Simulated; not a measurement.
# Tm4Si4Al2, PBE: a self-consistent calculation at fixed positions

Program: an electronic-structure code (development build), plane waves with its own PAW datasets. The cell is strained, with displaced atoms. It was generated, and needn't be a real material.

## Input

Lengths are in Å, energies in eV and positions fractional. Keys for the starting density, mixing and convergence are left out.

```yaml
crystal:
  lattice:
    - [-3.958783, 2.848443, 5.903675]
    - [4.047428, -2.616635, 1.919324]
    - [4.138988, 2.86746, 2.086227]
  atoms:
    - { symbol: Tm, position: [0.409623, 0.114563, 0.688697] }
    - { symbol: Tm, position: [0.865811, 0.639187, 0.650991] }
    - { symbol: Tm, position: [0.087687, 0.355276, 0.314819] }
    - { symbol: Tm, position: [0.610586, 0.870394, 0.277182] }
    - { symbol: Si, position: [0.264136, 0.987354, 0.247313] }
    - { symbol: Si, position: [0.792775, 0.503293, 0.276039] }
    - { symbol: Si, position: [0.214867, 0.529603, 0.752897] }
    - { symbol: Si, position: [0.744981, 0.00981, 0.71967] }
    - { symbol: Al, position: [0.000638, 0.954552, 0.027804] }
    - { symbol: Al, position: [0.49491, 0.46928, 0.000174] }
kpoints:
  mp_grid: { grid: [3, 4, 4], shift: [0.0, 0.0, 0.0] }
magnetization:
  spin_polarized: false
scf:
  occupations: { method: fermi_dirac }
  lower_state_search: "off"
hamiltonian:
  pseudopotentials: { kind: paw }
  xc: pbe
basis:
  ecutwfc: 420
```

## Result

- Free energy: -55264.9338 eV per cell, -5526.4934 eV per atom (its zero depends on the PAW datasets)
- Energy extrapolated to zero smearing: -55264.2737 eV per cell
- Valence electrons: 114
- k-points at the start of the run: 26
- Spin: not polarised

Electrons near each atom are the smooth valence density's integral over a sphere (radii in Å: Tm 1.40, Si 1.40, Al 1.40). The spheres may overlap, only waves up to 11 Å⁻¹ are summed, and the values aren't ionic charges.

| Atom | Electrons |
|---|---|
| Tm 1 | 21.10 |
| Tm 2 | 21.30 |
| Tm 3 | 21.19 |
| Tm 4 | 21.11 |
| Si 5 | 3.73 |
| Si 6 | 4.01 |
| Si 7 | 3.51 |
| Si 8 | 3.79 |
| Al 9 | 2.72 |
| Al 10 | 2.51 |

Long-wave Fourier components of the smooth valence density, as its integral over the cell times exp(-iG·r), in electrons:

| h k l | d, Å | Re | Im |
|---|---|---|---|
| 1 0 0 | 6.984 | -0.77 | 6.80 |
| 0 0 1 | 4.612 | -26.8 | -3.48 |
| 0 1 1 | 4.501 | 3.69 | 0.91 |
| 1 0 1 | 4.486 | -4.77 | -8.93 |
| 1 -1 0 | 4.476 | -4.96 | -0.01 |
| 0 1 0 | 4.200 | 3.34 | 1.52 |
| 1 -1 -1 | 4.069 | -53.9 | 6.23 |
| 1 1 1 | 3.551 | 10.7 | 4.22 |
| 2 0 0 | 3.492 | 11.8 | 0.90 |
| 2 -1 0 | 3.447 | 6.16 | 8.95 |
| 1 0 -1 | 3.423 | -5.43 | 1.73 |
| 2 0 1 | 3.273 | -58.2 | -11.8 |
| 1 1 0 | 3.094 | -62.2 | -4.23 |
| 2 -1 -1 | 2.982 | 0.18 | -13.5 |

This state isn't known to be the ground state.
